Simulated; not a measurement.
# PdTb2Si4Al6, a composed functional: a self-consistent calculation at fixed positions

Program: an electronic-structure code (development build), plane waves with its own PAW datasets. The cell is a known structure type with other elements put in, at an estimated volume. It was generated, and needn't be a real material.

## Input

Lengths are in Å, energies in eV and positions fractional. Keys for the starting density, mixing and convergence are left out.

```yaml
crystal:
  lattice:
    - [2.095927, 3.630251, 0.0]
    - [-2.095927, 3.630251, 0.0]
    - [0.0, -2.420167, 16.850776]
  atoms:
    - { symbol: Pd, position: [0.0, 0.0, 0.0] }
    - { symbol: Tb, position: [0.43416, 0.43426, 0.30258] }
    - { symbol: Tb, position: [0.56584, 0.56574, 0.69742] }
    - { symbol: Si, position: [0.13521, 0.13521, 0.40563] }
    - { symbol: Si, position: [0.86479, 0.86479, 0.59437] }
    - { symbol: Al, position: [0.68281, 0.68271, 0.04833] }
    - { symbol: Al, position: [0.31719, 0.31729, 0.95167] }
    - { symbol: Al, position: [0.81467, 0.81457, 0.44391] }
    - { symbol: Al, position: [0.18533, 0.18543, 0.55609] }
    - { symbol: Si, position: [0.73393, 0.73383, 0.20169] }
    - { symbol: Si, position: [0.26607, 0.26617, 0.79831] }
    - { symbol: Al, position: [0.05152, 0.05152, 0.15456] }
    - { symbol: Al, position: [0.94848, 0.94848, 0.84544] }
kpoints:
  mp_grid: { grid: [5, 5, 1], shift: [0.0, 0.0, 0.0] }
magnetization:
  spin_polarized: false
scf:
  occupations: { method: fermi_dirac }
hamiltonian:
  pseudopotentials: { kind: paw }
  xc: { exchange: r2scan, correlation: pbe }
basis:
  ecutwfc: 500
```

## Result

- Free energy: -32691.2985 eV per cell, -2514.7153 eV per atom (its zero depends on the PAW datasets)
- Energy extrapolated to zero smearing: -32691.1439 eV per cell
- Valence electrons: 90
- k-points at the start of the run: 13 (the crystal's symmetry wasn't imposed)
- Spin: not polarised

Electrons near each atom are the smooth valence density's integral over a sphere (radii in Å: Pd 1.40, Tb 1.40, Si 1.40, Al 1.40). The spheres may overlap, only waves up to 11 Å⁻¹ are summed, and the values aren't ionic charges.

| Atom | Electrons |
|---|---|
| Pd 1 | 17.66 |
| Tb 2 | 16.78 |
| Tb 3 | 16.78 |
| Si 4 | 3.57 |
| Si 5 | 3.58 |
| Al 6 | 2.17 |
| Al 7 | 2.17 |
| Al 8 | 2.16 |
| Al 9 | 2.16 |
| Si 10 | 3.51 |
| Si 11 | 3.52 |
| Al 12 | 2.10 |
| Al 13 | 2.10 |

Long-wave Fourier components of the smooth valence density, as its integral over the cell times exp(-iG·r), in electrons:

| h k l | d, Å | Re | Im |
|---|---|---|---|
| 0 0 1 | 16.851 | 4.90 | 0.00 |
| 0 0 2 | 8.425 | -7.79 | 0.00 |
| 0 0 3 | 5.617 | 36.1 | 0.00 |
| 0 0 4 | 4.213 | 19.2 | 0.00 |
| 1 0 0 | 3.621 | -7.02 | 0.00 |
| 0 1 0 | 3.621 | -7.03 | 0.00 |
| 1 1 -1 | 3.621 | -7.03 | 0.00 |
| 1 0 -1 | 3.593 | 26.1 | 0.00 |
| 0 1 -1 | 3.593 | 26.0 | -0.01 |
| 1 1 0 | 3.593 | 26.1 | 0.00 |
| 1 0 1 | 3.489 | 10.9 | -0.01 |
| 0 1 1 | 3.489 | 10.9 | -0.01 |
| 1 1 -2 | 3.489 | 10.9 | 0.01 |
| 1 0 -2 | 3.417 | 21.9 | 0.00 |

This state isn't known to be the ground state.
